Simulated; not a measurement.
# PSc, Hartree-Fock: a self-consistent calculation at fixed positions

Program: an electronic-structure code (development build), plane waves with its own PAW datasets. The cell matches entry 2310238 of the Crystallography Open Database, at 1.047 times its volume per atom.

## Input

Lengths are in Å, energies in eV and positions fractional. Keys for the starting density, mixing and convergence are left out.

```yaml
crystal:
  lattice:
    - [0.0, 2.696652, 2.696652]
    - [2.696652, 0.0, 2.696652]
    - [2.696652, 2.696652, 0.0]
  atoms:
    - { symbol: P, position: [0.5, 0.5, 0.5] }
    - { symbol: Sc, position: [0.0, 0.0, 0.0] }
kpoints:
  mp_grid: { grid: [4, 4, 4], shift: [0, 0, 0] }
magnetization:
  spin_polarized: false
scf:
  occupations: { method: methfessel_paxton, width: 0.1233 }
hamiltonian:
  pseudopotentials: { kind: paw }
  xc: hf
basis:
  ecutwfc: 420
```

## Result

The hybrid ran on the mesh above. Its free energy and density were then corrected to a 6×6×6 mesh, by adding the change that a PBE run showed between the two meshes.

- Free energy: -2860.5396 eV per cell, -1430.2698 eV per atom (its zero depends on the PAW datasets)
- Valence electrons: 16
- k-points at the start of the run: 8
- Spin: not polarised

Electrons near each atom are the smooth valence density's integral over a sphere (radii in Å: P 1.39, Sc 1.40). The spheres may overlap, only waves up to 11 Å⁻¹ are summed, and the values aren't ionic charges.

| Atom | Electrons |
|---|---|
| P 1 | 4.87 |
| Sc 2 | 9.22 |

Long-wave Fourier components of the smooth valence density, as its integral over the cell times exp(-iG·r), in electrons:

| h k l | d, Å | Re | Im |
|---|---|---|---|
| 0 0 1 | 3.114 | 4.20 | 0.00 |
| 0 1 0 | 3.114 | 4.20 | 0.00 |
| 1 0 0 | 3.114 | 4.20 | 0.00 |
| 1 1 1 | 3.114 | 4.20 | 0.00 |
| 0 1 1 | 2.697 | 6.99 | 0.00 |
| 1 0 1 | 2.697 | 6.99 | 0.00 |
| 1 1 0 | 2.697 | 6.99 | 0.00 |
| 0 1 -1 | 1.907 | 3.83 | 0.00 |
| 1 0 -1 | 1.907 | 3.83 | 0.00 |
| 1 1 2 | 1.907 | 3.83 | 0.00 |
| 1 -1 0 | 1.907 | 3.83 | 0.00 |
| 1 2 1 | 1.907 | 3.83 | 0.00 |
| 2 1 1 | 1.907 | 3.83 | 0.00 |
| 0 1 2 | 1.626 | 3.06 | 0.00 |

This state isn't known to be the ground state.
